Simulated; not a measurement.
# Cu2S4SnFe, PBE +U: a self-consistent calculation at fixed positions

Program: an electronic-structure code (development build), plane waves with its own PAW datasets. The cell is strained, with displaced atoms. It was generated, and needn't be a real material.

## Input

Lengths are in Å, energies in eV and positions fractional. Keys for the starting density, mixing and convergence are left out.

```yaml
crystal:
  lattice:
    - [5.503081, -0.010444, 0.035482]
    - [-0.010444, 5.484682, -0.049697]
    - [0.035482, -0.049697, 5.390712]
  atoms:
    - { symbol: Cu, position: [0.013491, 0.496111, 0.499357], spin: 1.0 }
    - { symbol: Cu, position: [0.468005, 0.035075, 0.566982], spin: 1.0 }
    - { symbol: S, position: [0.260258, 0.203325, 0.210125] }
    - { symbol: S, position: [0.274471, 0.7452, 0.737989] }
    - { symbol: S, position: [0.730283, 0.705694, 0.241343] }
    - { symbol: S, position: [0.787882, 0.261768, 0.736489] }
    - { symbol: Sn, position: [1.4e-05, 0.977358, 0.987688] }
    - { symbol: Fe, position: [0.50117, 0.5555, 0.016639], spin: -4.0 }
kpoints:
  mp_grid: { grid: [3, 4, 4], shift: [0.0, 0.0, 0.5] }
magnetization:
  spin_polarized: true
scf:
  occupations: { method: fermi_dirac }
hamiltonian:
  pseudopotentials: { kind: paw }
  xc: pbe
  hubbard:
    projectors: all-electron-ortho-atomic
    sites:
      - { species: Cu, l: d, u_eff: 4.79 }
      - { species: Fe, l: d, u_eff: 5.98 }
      - { species: S, l: p, u_eff: 0.0 }
    v: [{ species: [Cu, S], l: [d, p], v: 0.24, r_cut: 2.553 }]
basis:
  ecutwfc: 420
```

## Result

- Free energy: -27361.0780 eV per cell, -3420.1347 eV per atom (its zero depends on the PAW datasets)
- Energy extrapolated to zero smearing: -27361.0777 eV per cell
- Valence electrons: 92
- k-points at the start of the run: 24
- Spin: collinear
- Total spin moment of the cell: about -4.0 μB

Electrons near each atom are the smooth valence density's integral over a sphere (radii in Å: Cu 1.40, S 1.32, Sn 1.40, Fe 1.40). The spheres may overlap, only waves up to 11 Å⁻¹ are summed, and the values aren't ionic charges. The spin moments are the program's own, from other spheres that don't overlap.

| Atom | Electrons | Spin moment, μB |
|---|---|---|
| Cu 1 | 18.64 | -0.02 |
| Cu 2 | 18.68 | -0.02 |
| S 3 | 5.49 | -0.02 |
| S 4 | 5.65 | -0.02 |
| S 5 | 5.72 | -0.03 |
| S 6 | 5.45 | -0.03 |
| Sn 7 | 12.50 | -0.01 |
| Fe 8 | 15.72 | -3.07 |

Long-wave Fourier components of the smooth valence density, as the integral over the cell of the density times exp(-iG·r), in electrons:

| h k l | d, Å | Re | Im |
|---|---|---|---|
| 1 0 0 | 5.503 | -2.89 | -4.93 |
| 0 1 0 | 5.484 | -2.76 | 2.18 |
| 0 0 1 | 5.390 | -7.15 | 6.52 |
| 1 -1 0 | 3.891 | -9.25 | -2.50 |
| 0 1 -1 | 3.880 | -2.27 | 0.58 |
| 1 1 0 | 3.877 | -10.5 | -5.77 |
| 1 0 1 | 3.876 | -3.32 | 0.23 |
| 1 0 -1 | 3.826 | -6.28 | 7.05 |
| 0 1 1 | 3.809 | 1.46 | 16.6 |
| 1 -1 1 | 3.189 | 48.5 | -11.1 |
| 1 1 -1 | 3.153 | 47.5 | -8.59 |
| 1 1 1 | 3.142 | 45.0 | 0.17 |
| 1 -1 -1 | 3.122 | 46.8 | 23.1 |
| 2 0 0 | 2.751 | 36.5 | 4.35 |

This state isn't known to be the ground state.
